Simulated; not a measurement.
# Ba11O12, PBE: a self-consistent calculation at fixed positions

Program: an electronic-structure code (development build), plane waves with its own PAW datasets. The cell is a crystal's, with a point defect. It was generated, and needn't be a real material.

## Input

Lengths are in Å, energies in eV and positions fractional. Keys for the starting density, mixing and convergence are left out.

```yaml
crystal:
  lattice:
    - [0.0, 5.54997232, 5.54997232]
    - [5.54997232, 0.0, 5.54997232]
    - [8.32495848, 8.32495848, 0.0]
  atoms:
    - { symbol: Ba, position: [0.0, 0.0, 0.333333333] }
    - { symbol: Ba, position: [0.0, 0.0, 0.666666667] }
    - { symbol: Ba, position: [0.0, 0.5, 0.0] }
    - { symbol: Ba, position: [0.0, 0.5, 0.333333333] }
    - { symbol: Ba, position: [0.0, 0.5, 0.666666667] }
    - { symbol: Ba, position: [0.5, 0.0, 0.0] }
    - { symbol: Ba, position: [0.5, 0.0, 0.333333333] }
    - { symbol: Ba, position: [0.5, 0.0, 0.666666667] }
    - { symbol: Ba, position: [0.5, 0.5, 0.0] }
    - { symbol: Ba, position: [0.5, 0.5, 0.333333333] }
    - { symbol: Ba, position: [0.5, 0.5, 0.666666667] }
    - { symbol: O, position: [0.25, 0.25, 0.166666667] }
    - { symbol: O, position: [0.25, 0.25, 0.5] }
    - { symbol: O, position: [0.24692487, 0.24692487, 0.83538342], spin: 0.3333 }
    - { symbol: O, position: [0.24692487, 0.75307513, 0.16461658], spin: 0.3333 }
    - { symbol: O, position: [0.25, 0.75, 0.5] }
    - { symbol: O, position: [0.24692487, 0.75307513, 0.83538342], spin: 0.3333 }
    - { symbol: O, position: [0.75307513, 0.24692487, 0.16461658], spin: 0.3333 }
    - { symbol: O, position: [0.75, 0.25, 0.5] }
    - { symbol: O, position: [0.75307513, 0.24692487, 0.83538342], spin: 0.3333 }
    - { symbol: O, position: [0.75307513, 0.75307513, 0.16461658], spin: 0.3333 }
    - { symbol: O, position: [0.75, 0.75, 0.5] }
    - { symbol: O, position: [0.75, 0.75, 0.833333333] }
kpoints:
  mp_grid: { grid: [3, 3, 2], shift: [0.5, 0.5, 0.5] }
magnetization:
  spin_polarized: true
scf:
  occupations: { method: fermi_dirac }
hamiltonian:
  pseudopotentials: { kind: paw }
  xc: pbe
basis:
  ecutwfc: 420
```

## Result

- Free energy: -72277.6194 eV per cell, -3142.5052 eV per atom (its zero depends on the PAW datasets)
- Energy extrapolated to zero smearing: -72277.3499 eV per cell
- Valence electrons: 182
- k-points at the start of the run: 6
- Spin: collinear
- Total spin moment of the cell: about 1.5 μB

Electrons near each atom are the smooth valence density's integral over a sphere (radii in Å: Ba 1.40, O 0.95). The spheres may overlap, only waves up to 11 Å⁻¹ are summed, and the values aren't ionic charges. The spin moments are the program's own, from other spheres that don't overlap.

| Atom | Electrons | Spin moment, μB |
|---|---|---|
| Ba 1 | 7.41 | 0.00 |
| Ba 2 | 7.41 | 0.00 |
| Ba 3 | 7.40 | 0.00 |
| Ba 4 | 7.41 | 0.00 |
| Ba 5 | 7.41 | 0.00 |
| Ba 6 | 7.40 | 0.00 |
| Ba 7 | 7.41 | 0.00 |
| Ba 8 | 7.41 | 0.00 |
| Ba 9 | 7.40 | 0.00 |
| Ba 10 | 7.41 | 0.01 |
| Ba 11 | 7.41 | 0.01 |
| O 12 | 5.57 | 0.01 |
| O 13 | 5.57 | 0.03 |
| O 14 | 5.50 | 0.20 |
| O 15 | 5.50 | 0.21 |
| O 16 | 5.57 | 0.05 |
| O 17 | 5.50 | 0.21 |
| O 18 | 5.50 | 0.21 |
| O 19 | 5.57 | 0.05 |
| O 20 | 5.50 | 0.21 |
| O 21 | 5.50 | 0.20 |
| O 22 | 5.57 | 0.03 |
| O 23 | 5.57 | 0.01 |

Long-wave Fourier components of the smooth valence density, as its integral over the cell times exp(-iG·r), in electrons:

| h k l | d, Å | Re | Im |
|---|---|---|---|
| 0 0 1 | 9.613 | -8.23 | 0.00 |
| 1 1 1 | 6.797 | -7.12 | 0.00 |
| 0 1 0 | 6.409 | -6.75 | 0.00 |
| 1 0 0 | 6.409 | -6.75 | 0.00 |
| 0 1 1 | 6.409 | -7.18 | 0.00 |
| 1 0 1 | 6.409 | -7.18 | 0.00 |
| 1 1 0 | 5.550 | -6.87 | 0.00 |
| 1 1 2 | 5.550 | -6.18 | 0.00 |
| 0 0 2 | 4.806 | -5.36 | 0.00 |
| 0 1 2 | 4.663 | -6.17 | 0.00 |
| 1 0 2 | 4.663 | -6.17 | 0.00 |
| 0 1 -1 | 4.663 | -5.55 | 0.00 |
| 1 0 -1 | 4.663 | -5.55 | 0.00 |
| 1 1 3 | 3.924 | -4.97 | 0.00 |

This state isn't known to be the ground state.
